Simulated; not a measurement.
# Cr2Mn2F10, PBE: a self-consistent calculation at fixed positions

Program: an electronic-structure code (development build), plane waves with its own PAW datasets. The cell is strained, with displaced atoms. It was generated, and needn't be a real material.

## Input

Lengths are in Å, energies in eV and positions fractional. Keys for the starting density, mixing and convergence are left out.

```yaml
crystal:
  lattice:
    - [4.447339, 2.91198, -0.001922]
    - [4.573339, -3.089353, -0.078275]
    - [3.2923, -0.144432, -6.504509]
  atoms:
    - { symbol: Cr, position: [0.977573, 0.969981, 0.031901] }
    - { symbol: Cr, position: [0.003745, 0.992897, 0.509619] }
    - { symbol: Mn, position: [0.536892, 0.552282, 0.734538] }
    - { symbol: Mn, position: [0.487929, 0.457936, 0.258899] }
    - { symbol: F, position: [0.964785, 0.068052, 0.746541] }
    - { symbol: F, position: [0.085133, 0.917164, 0.247293] }
    - { symbol: F, position: [0.709782, 0.362278, 0.023252] }
    - { symbol: F, position: [0.716827, 0.270446, 0.446415] }
    - { symbol: F, position: [0.279257, 0.608878, 0.982164] }
    - { symbol: F, position: [0.313402, 0.728684, 0.538871] }
    - { symbol: F, position: [0.311527, 0.189721, 0.851761] }
    - { symbol: F, position: [0.811313, 0.742941, 0.649118] }
    - { symbol: F, position: [0.717352, 0.759838, 0.128254] }
    - { symbol: F, position: [0.223594, 0.265025, 0.340192] }
kpoints:
  mp_grid: { grid: [4, 4, 3], shift: [0.0, 0.0, 0.0] }
magnetization:
  spin_polarized: false
scf:
  occupations: { method: fermi_dirac }
  lower_state_search: "off"
hamiltonian:
  pseudopotentials: { kind: paw }
  xc: pbe
basis:
  ecutwfc: 420
```

## Result

- Free energy: -22632.0197 eV per cell, -1616.5728 eV per atom (its zero depends on the PAW datasets)
- Energy extrapolated to zero smearing: -22631.6223 eV per cell
- Valence electrons: 128
- k-points at the start of the run: 26
- Spin: not polarised

Electrons near each atom are the smooth valence density's integral over a sphere (radii in Å: Cr 1.40, Mn 1.40, F 0.96). The spheres may overlap, only waves up to 11 Å⁻¹ are summed, and the values aren't ionic charges.

| Atom | Electrons |
|---|---|
| Cr 1 | 14.04 |
| Cr 2 | 15.38 |
| Mn 3 | 14.63 |
| Mn 4 | 14.91 |
| F 5 | 6.75 |
| F 6 | 6.79 |
| F 7 | 6.73 |
| F 8 | 6.81 |
| F 9 | 6.71 |
| F 10 | 6.80 |
| F 11 | 6.62 |
| F 12 | 6.77 |
| F 13 | 6.69 |
| F 14 | 6.73 |

Long-wave Fourier components of the smooth valence density, as its integral over the cell times exp(-iG·r), in electrons:

| h k l | d, Å | Re | Im |
|---|---|---|---|
| 0 0 1 | 6.473 | -0.60 | -2.20 |
| 0 1 0 | 4.859 | 1.32 | 3.46 |
| 1 0 0 | 4.744 | 2.91 | 1.49 |
| 0 1 1 | 4.600 | -10.7 | 2.08 |
| 1 1 1 | 4.436 | 4.18 | 0.85 |
| 1 0 1 | 4.391 | -5.54 | 1.33 |
| 1 1 0 | 4.005 | 51.8 | 0.98 |
| 1 0 -1 | 3.436 | 1.47 | 2.08 |
| 0 1 -1 | 3.426 | 2.60 | -0.13 |
| 1 1 2 | 3.390 | 10.7 | 1.02 |
| 0 0 2 | 3.237 | 0.23 | -6.23 |
| 0 1 2 | 3.164 | 45.8 | -0.09 |
| 1 0 2 | 3.057 | 40.7 | -3.32 |
| 1 -1 0 | 2.998 | 49.7 | -5.38 |

This state isn't known to be the ground state.
